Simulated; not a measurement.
# HfSr2F6, a composed functional: a self-consistent calculation at fixed positions

Program: an electronic-structure code (development build), plane waves with its own PAW datasets. The cell is a known structure type with other elements put in, then strained and with its atoms displaced. It was generated, and needn't be a real material.

## Input

Lengths are in Å, energies in eV and positions fractional. Keys for the starting density, mixing and convergence are left out.

```yaml
crystal:
  lattice:
    - [2.78456, 4.830469, 0.107905]
    - [-2.920303, 4.90884, -0.041031]
    - [0.13906, 0.036049, 5.201135]
  atoms:
    - { symbol: Hf, position: [0.995505, 0.00844, 0.99594] }
    - { symbol: Sr, position: [0.31666, 0.334656, 0.508637] }
    - { symbol: Sr, position: [0.676471, 0.673614, 0.491547] }
    - { symbol: F, position: [0.000432, 0.309954, 0.281918] }
    - { symbol: F, position: [0.687991, 0.0125, 0.225314] }
    - { symbol: F, position: [0.309051, 0.701081, 0.273254] }
    - { symbol: F, position: [0.656611, 0.325536, 0.741423] }
    - { symbol: F, position: [0.329331, 0.984463, 0.772543] }
    - { symbol: F, position: [0.993367, 0.652078, 0.741775] }
kpoints:
  mp_grid: { grid: [4, 4, 4], shift: [0.5, 0.0, 0.0] }
magnetization:
  spin_polarized: false
scf:
  occupations: { method: fermi_dirac }
  lower_state_search: "off"
hamiltonian:
  pseudopotentials: { kind: paw }
  xc: { exchange: pbe, correlation: pbe }
basis:
  ecutwfc: 420
```

## Result

- Free energy: -27669.9140 eV per cell, -3074.4349 eV per atom (its zero depends on the PAW datasets)
- Energy extrapolated to zero smearing: -27669.7928 eV per cell
- Valence electrons: 88
- k-points at the start of the run: 32
- Spin: not polarised

Electrons near each atom are the smooth valence density's integral over a sphere (radii in Å: Hf 1.40, Sr 1.40, F 0.96). The spheres may overlap, only waves up to 11 Å⁻¹ are summed, and the values aren't ionic charges.

| Atom | Electrons |
|---|---|
| Hf 1 | 23.97 |
| Sr 2 | 8.34 |
| Sr 3 | 8.32 |
| F 4 | 6.77 |
| F 5 | 6.76 |
| F 6 | 6.72 |
| F 7 | 6.72 |
| F 8 | 6.76 |
| F 9 | 6.77 |

Long-wave Fourier components of the smooth valence density, as its integral over the cell times exp(-iG·r), in electrons:

| h k l | d, Å | Re | Im |
|---|---|---|---|
| 0 0 1 | 5.195 | 6.55 | 0.81 |
| 0 1 0 | 4.979 | 16.6 | -1.18 |
| 1 1 0 | 4.868 | 15.5 | -0.87 |
| 1 0 0 | 4.858 | 17.2 | 0.40 |
| 0 1 -1 | 3.666 | 27.4 | 0.91 |
| 1 0 1 | 3.645 | 22.8 | 0.17 |
| 1 1 1 | 3.579 | 23.9 | -0.99 |
| 0 1 1 | 3.527 | 27.2 | -2.56 |
| 1 1 -1 | 3.526 | 25.0 | 1.92 |
| 1 0 -1 | 3.458 | 21.4 | 2.39 |
| 1 2 0 | 2.855 | 14.0 | -2.70 |
| 1 -1 0 | 2.849 | 8.41 | 1.32 |
| 2 1 0 | 2.786 | 6.74 | -0.69 |
| 0 0 2 | 2.598 | -5.59 | 3.03 |

This state isn't known to be the ground state.
